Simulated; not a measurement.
# Co4Sm2B4, r2SCAN: a self-consistent calculation at fixed positions

Program: an electronic-structure code (development build), plane waves with its own PAW datasets. The cell is strained, with displaced atoms. It was generated, and needn't be a real material.

## Input

Lengths are in Å, energies in eV and positions fractional. Keys for the starting density, mixing and convergence are left out.

```yaml
crystal:
  lattice:
    - [-1.661509, 1.778274, 4.657601]
    - [3.30107, -0.041285, 0.007154]
    - [-0.082569, 7.137606, -0.039619]
  atoms:
    - { symbol: Co, position: [0.480815, 0.243728, 0.612448] }
    - { symbol: Co, position: [0.496165, 0.244449, 0.123212] }
    - { symbol: Co, position: [0.493475, 0.745957, 0.881] }
    - { symbol: Co, position: [0.51192, 0.739848, 0.377595] }
    - { symbol: Sm, position: [0.007332, 0.005931, 0.998745] }
    - { symbol: Sm, position: [0.023042, 0.021677, 0.497183] }
    - { symbol: B, position: [0.745112, 0.370496, 0.322351] }
    - { symbol: B, position: [0.751863, 0.380193, 0.815824] }
    - { symbol: B, position: [0.24492, 0.62485, 0.19316] }
    - { symbol: B, position: [0.250679, 0.615413, 0.697043] }
kpoints:
  mp_grid: { grid: [4, 6, 3], shift: [0.5, 0.5, 0.5] }
magnetization:
  spin_polarized: false
scf:
  occupations: { method: fermi_dirac, width: 0.0801 }
  lower_state_search: standard
hamiltonian:
  pseudopotentials: { kind: paw }
  xc: r2scan
basis:
  ecutwfc: 500
```

## Result

- Free energy: -37660.9707 eV per cell, -3766.0971 eV per atom (its zero depends on the PAW datasets)
- Energy extrapolated to zero smearing: -37660.8368 eV per cell
- Valence electrons: 112
- k-points at the start of the run: 36
- Spin: not polarised

Electrons near each atom are the smooth valence density's integral over a sphere (radii in Å: Co 1.39, Sm 1.40, B 1.15). The spheres may overlap, only waves up to 11 Å⁻¹ are summed, and the values aren't ionic charges.

| Atom | Electrons |
|---|---|
| Co 1 | 17.63 |
| Co 2 | 17.51 |
| Co 3 | 17.50 |
| Co 4 | 17.64 |
| Sm 5 | 13.96 |
| Sm 6 | 13.98 |
| B 7 | 3.08 |
| B 8 | 2.91 |
| B 9 | 3.00 |
| B 10 | 3.11 |

Long-wave Fourier components of the smooth valence density, as its integral over the cell times exp(-iG·r), in electrons:

| h k l | d, Å | Re | Im |
|---|---|---|---|
| 0 0 1 | 6.691 | -0.53 | -1.11 |
| 1 0 0 | 4.671 | -35.6 | -3.97 |
| 1 0 1 | 4.666 | 2.62 | 1.83 |
| 0 0 2 | 3.345 | 18.4 | 1.03 |
| 1 0 -1 | 3.326 | -1.39 | -0.12 |
| 1 0 2 | 3.321 | 8.27 | -1.40 |
| 0 1 0 | 3.116 | 13.5 | -1.63 |
| 1 -1 0 | 3.108 | 16.4 | -0.21 |
| 1 -1 1 | 2.981 | -2.92 | 0.26 |
| 0 1 1 | 2.931 | -0.10 | 1.86 |
| 0 1 -1 | 2.729 | 0.78 | 1.46 |
| 1 -1 -1 | 2.681 | -1.59 | 1.34 |
| 2 0 1 | 2.491 | -3.14 | 0.61 |
| 1 -1 2 | 2.452 | -26.8 | -0.35 |

This state isn't known to be the ground state.
